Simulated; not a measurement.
# LaHg, PBE: a self-consistent calculation at fixed positions

Program: an electronic-structure code (development build), plane waves with its own PAW datasets. The cell is a known structure type with other elements put in, then strained and with its atoms displaced. It was generated, and needn't be a real material.

## Input

Lengths are in Å, energies in eV and positions fractional. Keys for the starting density, mixing and convergence are left out.

```yaml
crystal:
  lattice:
    - [3.968135, -0.020917, -0.166626]
    - [-0.020917, 4.01833, -0.032285]
    - [-0.166626, -0.032285, 3.96574]
  atoms:
    - { symbol: La, position: [0.433733, 0.437187, 0.461195] }
    - { symbol: Hg, position: [0.967089, 0.026376, 0.043154] }
kpoints:
  mp_grid: { grid: [5, 5, 5], shift: [0.0, 0.0, 0.5] }
magnetization:
  spin_polarized: false
scf:
  occupations: { method: fermi_dirac, width: 0.0777 }
  lower_state_search: "off"
hamiltonian:
  pseudopotentials: { kind: paw }
  xc: pbe
basis:
  ecutwfc: 420
```

## Result

- Free energy: -20064.2636 eV per cell, -10032.1318 eV per atom (its zero depends on the PAW datasets)
- Energy extrapolated to zero smearing: -20064.2394 eV per cell
- Valence electrons: 31
- k-points at the start of the run: 63
- Spin: not polarised

Electrons near each atom are the smooth valence density's integral over a sphere (radii in Å: La 1.40, Hg 1.40). The spheres may overlap, only waves up to 11 Å⁻¹ are summed, and the values aren't ionic charges.

| Atom | Electrons |
|---|---|
| La 1 | 8.19 |
| Hg 2 | 18.65 |

Long-wave Fourier components of the smooth valence density, as its integral over the cell times exp(-iG·r), in electrons:

| h k l | d, Å | Re | Im |
|---|---|---|---|
| 0 1 0 | 4.018 | 9.56 | -4.83 |
| 1 0 0 | 3.958 | 9.46 | 0.72 |
| 0 0 1 | 3.955 | 8.91 | -5.48 |
| 1 0 -1 | 2.923 | 14.5 | 6.26 |
| 0 1 -1 | 2.842 | 15.4 | 1.79 |
| 1 -1 0 | 2.836 | 14.6 | 4.39 |
| 1 1 0 | 2.803 | 14.1 | 2.99 |
| 0 1 1 | 2.795 | 13.4 | -2.91 |
| 1 0 1 | 2.687 | 13.8 | 1.23 |
| 1 1 -1 | 2.368 | 7.16 | 1.63 |
| 1 -1 -1 | 2.359 | 5.31 | 6.37 |
| 1 -1 1 | 2.254 | 6.98 | 0.33 |
| 1 1 1 | 2.214 | 7.62 | -3.87 |
| 0 2 0 | 2.009 | 8.35 | -1.51 |

This state isn't known to be the ground state.
